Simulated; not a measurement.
# S4HgIn2, PBEsol: a self-consistent calculation at fixed positions

Program: an electronic-structure code (development build), plane waves with its own PAW datasets. The cell is a known structure type with other elements put in, then strained and with its atoms displaced. It was generated, and needn't be a real material.

## Input

Lengths are in Å, energies in eV and positions fractional. Keys for the starting density, mixing and convergence are left out.

```yaml
crystal:
  lattice:
    - [0.013224, 5.470434, 0.008522]
    - [5.473595, 0.013224, 0.000344]
    - [2.743058, 2.733106, -5.611238]
  atoms:
    - { symbol: S, position: [0.348083, 0.39268, 0.759269] }
    - { symbol: S, position: [0.578884, 0.132288, 0.266458] }
    - { symbol: S, position: [0.916032, 0.851447, 0.730015] }
    - { symbol: S, position: [0.102277, 0.658492, 0.258244] }
    - { symbol: Hg, position: [0.986636, 0.019503, 0.013975] }
    - { symbol: In, position: [0.70637, 0.244137, 0.50528] }
    - { symbol: In, position: [0.500598, 0.513032, 0.00134] }
kpoints:
  mp_grid: { grid: [4, 4, 3], shift: [0.0, 0.5, 0.0] }
magnetization:
  spin_polarized: false
scf:
  occupations: { method: fermi_dirac }
  lower_state_search: "off"
hamiltonian:
  pseudopotentials: { kind: paw }
  xc: pbesol
basis:
  ecutwfc: 420
```

## Result

- Free energy: -28260.6908 eV per cell, -4037.2415 eV per atom (its zero depends on the PAW datasets)
- Energy extrapolated to zero smearing: -28260.6907 eV per cell
- Valence electrons: 70
- k-points at the start of the run: 24
- Spin: not polarised

Electrons near each atom are the smooth valence density's integral over a sphere (radii in Å: S 1.32, Hg 1.40, In 1.40). The spheres may overlap, only waves up to 11 Å⁻¹ are summed, and the values aren't ionic charges.

| Atom | Electrons |
|---|---|
| S 1 | 5.45 |
| S 2 | 5.52 |
| S 3 | 5.25 |
| S 4 | 5.39 |
| Hg 5 | 18.86 |
| In 6 | 11.59 |
| In 7 | 11.68 |

Long-wave Fourier components of the smooth valence density, as the integral over the cell of the density times exp(-iG·r), in electrons:

| h k l | d, Å | Re | Im |
|---|---|---|---|
| 0 0 1 | 5.616 | 16.0 | -1.26 |
| 1 0 0 | 4.924 | 4.42 | 9.25 |
| 0 1 0 | 4.921 | 6.27 | -10.0 |
| 0 1 1 | 4.920 | 4.88 | 5.77 |
| 1 0 1 | 4.912 | 9.08 | -8.77 |
| 1 1 1 | 3.879 | 14.8 | -5.18 |
| 1 -1 0 | 3.860 | 14.6 | -1.31 |
| 1 1 0 | 3.195 | 28.2 | 12.8 |
| 1 1 2 | 3.188 | 28.2 | -13.2 |
| 1 -1 -1 | 3.184 | 29.9 | -4.04 |
| 1 -1 1 | 3.178 | 27.2 | 14.9 |
| 1 0 -1 | 3.094 | 6.47 | -6.41 |
| 0 1 -1 | 3.090 | 4.32 | 8.30 |
| 0 1 2 | 3.090 | 5.47 | -11.7 |

This state isn't known to be the ground state.
